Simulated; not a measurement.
# Eu2P2O8, a composed functional: a self-consistent calculation at fixed positions

Program: an electronic-structure code (development build), plane waves with its own PAW datasets. The cell is a known structure type with other elements put in, at an estimated volume. It was generated, and needn't be a real material.

## Input

Lengths are in Å, energies in eV and positions fractional. Keys for the starting density, mixing and convergence are left out.

```yaml
crystal:
  lattice:
    - [-3.52351493, 3.52351493, 3.09370387]
    - [3.52351493, -3.52351493, 3.09370387]
    - [3.52351493, 3.52351493, -3.09370387]
  atoms:
    - { symbol: Eu, position: [0.875, 0.125, 0.75] }
    - { symbol: Eu, position: [0.125, 0.875, 0.25] }
    - { symbol: P, position: [0.625, 0.375, 0.25] }
    - { symbol: P, position: [0.375, 0.625, 0.75] }
    - { symbol: O, position: [0.6443, 0.2175, 0.4268] }
    - { symbol: O, position: [0.2175, 0.2907, 0.5732] }
    - { symbol: O, position: [0.2907, 0.2175, 0.0732] }
    - { symbol: O, position: [0.2175, 0.6443, 0.9268] }
    - { symbol: O, position: [0.3557, 0.7825, 0.5732] }
    - { symbol: O, position: [0.7825, 0.3557, 0.0732] }
    - { symbol: O, position: [0.7093, 0.7825, 0.9268] }
    - { symbol: O, position: [0.7825, 0.7093, 0.4268] }
kpoints:
  mp_grid: { grid: [4, 4, 4], shift: [0.0, 0.0, 0.0] }
magnetization:
  spin_polarized: false
scf:
  occupations: { method: fermi_dirac, width: 0.0178 }
  lower_state_search: "off"
hamiltonian:
  pseudopotentials: { kind: paw }
  xc: { exchange: rpbe, correlation: none }
basis:
  ecutwfc: 420
```

## Result

- Free energy: -23337.3480 eV per cell, -1944.7790 eV per atom (its zero depends on the PAW datasets)
- Energy extrapolated to zero smearing: -23337.3067 eV per cell
- Valence electrons: 92
- k-points at the start of the run: 13
- Spin: not polarised

Electrons near each atom are the smooth valence density's integral over a sphere (radii in Å: Eu 1.40, P 1.39, O 0.95). The spheres may overlap, only waves up to 11 Å⁻¹ are summed, and the values aren't ionic charges.

| Atom | Electrons |
|---|---|
| Eu 1 | 14.68 |
| Eu 2 | 14.68 |
| P 3 | 8.90 |
| P 4 | 8.90 |
| O 5 | 5.89 |
| O 6 | 5.89 |
| O 7 | 5.89 |
| O 8 | 5.89 |
| O 9 | 5.89 |
| O 10 | 5.89 |
| O 11 | 5.89 |
| O 12 | 5.89 |

Long-wave Fourier components of the smooth valence density, as the integral over the cell of the density times exp(-iG·r), in electrons:

| h k l | d, Å | Re | Im |
|---|---|---|---|
| 0 1 0 | 4.649 | 8.89 | 0.00 |
| 0 1 -1 | 4.649 | -8.89 | 0.00 |
| 1 0 0 | 4.649 | 8.89 | 0.00 |
| 1 0 -1 | 4.649 | 8.89 | 0.00 |
| 1 -1 1 | 3.523 | -33.4 | 0.00 |
| 1 -1 -1 | 3.523 | 33.4 | 0.00 |
| 0 1 1 | 2.808 | 1.30 | 0.00 |
| 0 1 -2 | 2.808 | -1.30 | 0.00 |
| 1 0 1 | 2.808 | -1.30 | 0.00 |
| 1 0 -2 | 2.808 | -1.30 | 0.00 |
| 1 -2 0 | 2.808 | -1.30 | 0.00 |
| 1 -2 1 | 2.808 | -1.30 | 0.00 |
| 2 -1 0 | 2.808 | -1.30 | 0.00 |
| 2 -1 -1 | 2.808 | 1.30 | 0.00 |

A later search on this cell and these settings reached a lower state, so the state above isn't the ground state. Spin polarisation was switched off, and a magnetic state may lie much lower.
